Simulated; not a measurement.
# Ge2S2Zr2, revPBE0: a self-consistent calculation at fixed positions

Program: an electronic-structure code (development build), plane waves with its own PAW datasets. The cell is a known structure type with other elements put in, then strained and with its atoms displaced. It was generated, and needn't be a real material.

## Input

Lengths are in Å, energies in eV and positions fractional. Keys for the starting density, mixing and convergence are left out.

```yaml
crystal:
  lattice:
    - [3.553138, 0.016232, 0.110021]
    - [0.016232, 3.666858, -0.097939]
    - [0.244715, -0.217843, 7.877947]
  atoms:
    - { symbol: Ge, position: [0.946292, 0.965432, 0.010452] }
    - { symbol: Ge, position: [0.533233, 0.468821, 0.994563] }
    - { symbol: S, position: [0.004549, 0.497241, 0.635151] }
    - { symbol: S, position: [0.511253, 0.055926, 0.364108] }
    - { symbol: Zr, position: [0.94635, 0.427644, 0.254564] }
    - { symbol: Zr, position: [0.536755, 0.02914, 0.789838] }
kpoints:
  mp_grid: { grid: [3, 3, 2], shift: [0, 0, 0] }
magnetization:
  spin_polarized: false
scf:
  occupations: { method: fermi_dirac, width: 0.0192 }
hamiltonian:
  pseudopotentials: { kind: paw }
  xc: revpbe0
basis:
  ecutwfc: 420
```

## Result

The hybrid ran on the mesh above. Its free energy and density were then corrected to a 5×5×3 mesh, by adding the change that a revPBE run showed between the two meshes.

- Free energy: -18787.7364 eV per cell, -3131.2894 eV per atom (its zero depends on the PAW datasets)
- Valence electrons: 64
- k-points at the start of the run: 10
- Spin: not polarised

Electrons near each atom are the smooth valence density's integral over a sphere (radii in Å: Ge 1.40, S 1.32, Zr 1.40). The spheres may overlap, only waves up to 11 Å⁻¹ are summed, and the values aren't ionic charges.

| Atom | Electrons |
|---|---|
| Ge 1 | 13.78 |
| Ge 2 | 13.86 |
| S 3 | 5.35 |
| S 4 | 5.57 |
| Zr 5 | 10.33 |
| Zr 6 | 10.44 |

Long-wave Fourier components of the smooth valence density, as its integral over the cell times exp(-iG·r), in electrons:

| h k l | d, Å | Re | Im |
|---|---|---|---|
| 0 0 1 | 7.858 | 21.5 | -0.72 |
| 0 0 2 | 3.929 | 6.68 | 3.41 |
| 0 1 0 | 3.663 | 0.38 | -5.64 |
| 1 0 0 | 3.548 | -0.61 | 9.88 |
| 0 1 -1 | 3.392 | 4.33 | -6.02 |
| 1 0 1 | 3.312 | -1.07 | -2.91 |
| 0 1 1 | 3.252 | -0.43 | 7.16 |
| 1 0 -1 | 3.160 | -3.14 | 14.0 |
| 0 1 -2 | 2.755 | -1.70 | -1.45 |
| 1 0 2 | 2.719 | -1.50 | -6.31 |
| 0 0 3 | 2.619 | 17.7 | 0.62 |
| 0 1 2 | 2.609 | 1.73 | 7.54 |
| 1 1 0 | 2.563 | 5.07 | 3.91 |
| 1 0 -2 | 2.555 | -0.15 | 9.67 |

This state isn't known to be the ground state.
